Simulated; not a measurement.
# Hg4In8S15Se, r2SCAN: a self-consistent calculation at fixed positions

Program: an electronic-structure code (development build), plane waves with its own PAW datasets. The cell is a crystal's, with a point defect. It was generated, and needn't be a real material.

## Input

Lengths are in Å, energies in eV and positions fractional. Keys for the starting density, mixing and convergence are left out.

```yaml
crystal:
  lattice:
    - [-5.349663, 10.783551, 5.514546]
    - [5.39698, 0.037069, 5.487725]
    - [5.433497, 5.433416, 0.000553]
  atoms:
    - { symbol: Hg, position: [0.009954, 0.985502, 0.036194] }
    - { symbol: Hg, position: [0.489162, 0.49567, 0.007408] }
    - { symbol: Hg, position: [0.137248, 0.33526, 0.267517] }
    - { symbol: Hg, position: [0.601074, 0.865971, 0.28873] }
    - { symbol: In, position: [0.335428, 0.893033, 0.640507] }
    - { symbol: In, position: [0.809881, 0.385234, 0.699566] }
    - { symbol: In, position: [0.057141, 0.649075, 0.69943] }
    - { symbol: In, position: [0.575096, 0.191431, 0.582679] }
    - { symbol: In, position: [0.318311, 0.930086, 0.186536] }
    - { symbol: In, position: [0.81962, 0.472654, 0.109202] }
    - { symbol: In, position: [0.319368, 0.430047, 0.671101] }
    - { symbol: In, position: [0.823685, 0.96036, 0.60874] }
    - { symbol: S, position: [0.219732, 0.655434, 0.308675] }
    - { symbol: S, position: [0.685711, 0.08921, 0.442281] }
    - { symbol: S, position: [0.188615, 0.108669, 0.844386] }
    - { symbol: S, position: [0.679849, 0.588955, 0.854484] }
    - { symbol: S, position: [0.182762, 0.534822, 0.873633] }
    - { symbol: S, position: [0.705334, 0.098675, 0.825655] }
    - { symbol: S, position: [0.416293, 0.857361, 0.870733] }
    - { symbol: S, position: [0.915233, 0.335, 0.902931] }
    - { symbol: S, position: [0.422594, 0.803985, 0.397946] }
    - { symbol: S, position: [0.948982, 0.339117, 0.408372] }
    - { symbol: S, position: [0.429843, 0.324636, 0.833288] }
    - { symbol: S, position: [0.922115, 0.80473, 0.882933] }
    - { symbol: S, position: [0.195539, 0.063741, 0.360757] }
    - { symbol: Se, position: [0.706597, 0.550211, 0.351128] }
    - { symbol: S, position: [0.420091, 0.255412, 0.417365] }
    - { symbol: S, position: [0.919131, 0.756691, 0.440143] }
kpoints:
  mp_grid: { grid: [2, 3, 3], shift: [0.5, 0.0, 0.0] }
magnetization:
  spin_polarized: false
scf:
  occupations: { method: methfessel_paxton, width: 0.0128 }
  lower_state_search: "off"
hamiltonian:
  pseudopotentials: { kind: paw }
  xc: r2scan
total_charge: -2
basis:
  ecutwfc: 500
```

## Result

- Free energy: -119256.1199 eV per cell, -4259.1471 eV per atom (its zero depends on the PAW datasets)
- Energy extrapolated to zero smearing: -119256.1200 eV per cell
- Valence electrons: 292
- k-points at the start of the run: 9
- Spin: not polarised

Electrons near each atom are the smooth valence density's integral over a sphere (radii in Å: Hg 1.40, In 1.40, S 1.32, Se 1.40). The spheres may overlap, only waves up to 11 Å⁻¹ are summed, and the values aren't ionic charges.

| Atom | Electrons |
|---|---|
| Hg 1 | 18.65 |
| Hg 2 | 18.64 |
| Hg 3 | 18.98 |
| Hg 4 | 18.73 |
| In 5 | 11.73 |
| In 6 | 11.76 |
| In 7 | 11.48 |
| In 8 | 11.93 |
| In 9 | 11.95 |
| In 10 | 11.67 |
| In 11 | 11.81 |
| In 12 | 11.46 |
| S 13 | 5.54 |
| S 14 | 5.92 |
| S 15 | 5.43 |
| S 16 | 5.38 |
| S 17 | 5.57 |
| S 18 | 5.55 |
| S 19 | 5.51 |
| S 20 | 5.60 |
| S 21 | 5.84 |
| S 22 | 5.39 |
| S 23 | 5.65 |
| S 24 | 5.48 |
| S 25 | 5.84 |
| Se 26 | 15.27 |
| S 27 | 5.39 |
| S 28 | 5.33 |

Long-wave Fourier components of the smooth valence density, as its integral over the cell times exp(-iG·r), in electrons:

| h k l | d, Å | Re | Im |
|---|---|---|---|
| 1 0 0 | 12.521 | -6.54 | 5.09 |
| 0 1 0 | 6.590 | -9.62 | 0.16 |
| 0 1 1 | 6.543 | -3.98 | -3.35 |
| 1 0 1 | 6.543 | 12.4 | -5.26 |
| 1 1 1 | 6.298 | -14.6 | 11.1 |
| 0 0 1 | 6.297 | -6.18 | -6.63 |
| 2 0 0 | 6.260 | -5.15 | 3.29 |
| 1 -1 0 | 6.240 | 3.08 | -4.15 |
| 1 1 0 | 5.494 | -0.72 | -15.7 |
| 1 -1 -1 | 5.403 | 17.1 | 8.45 |
| 2 0 1 | 5.403 | -6.64 | 8.58 |
| 2 1 1 | 5.011 | -1.08 | -10.8 |
| 1 0 -1 | 5.010 | 13.5 | -13.9 |
| 2 -1 0 | 4.933 | 17.6 | -5.37 |

This state isn't known to be the ground state.
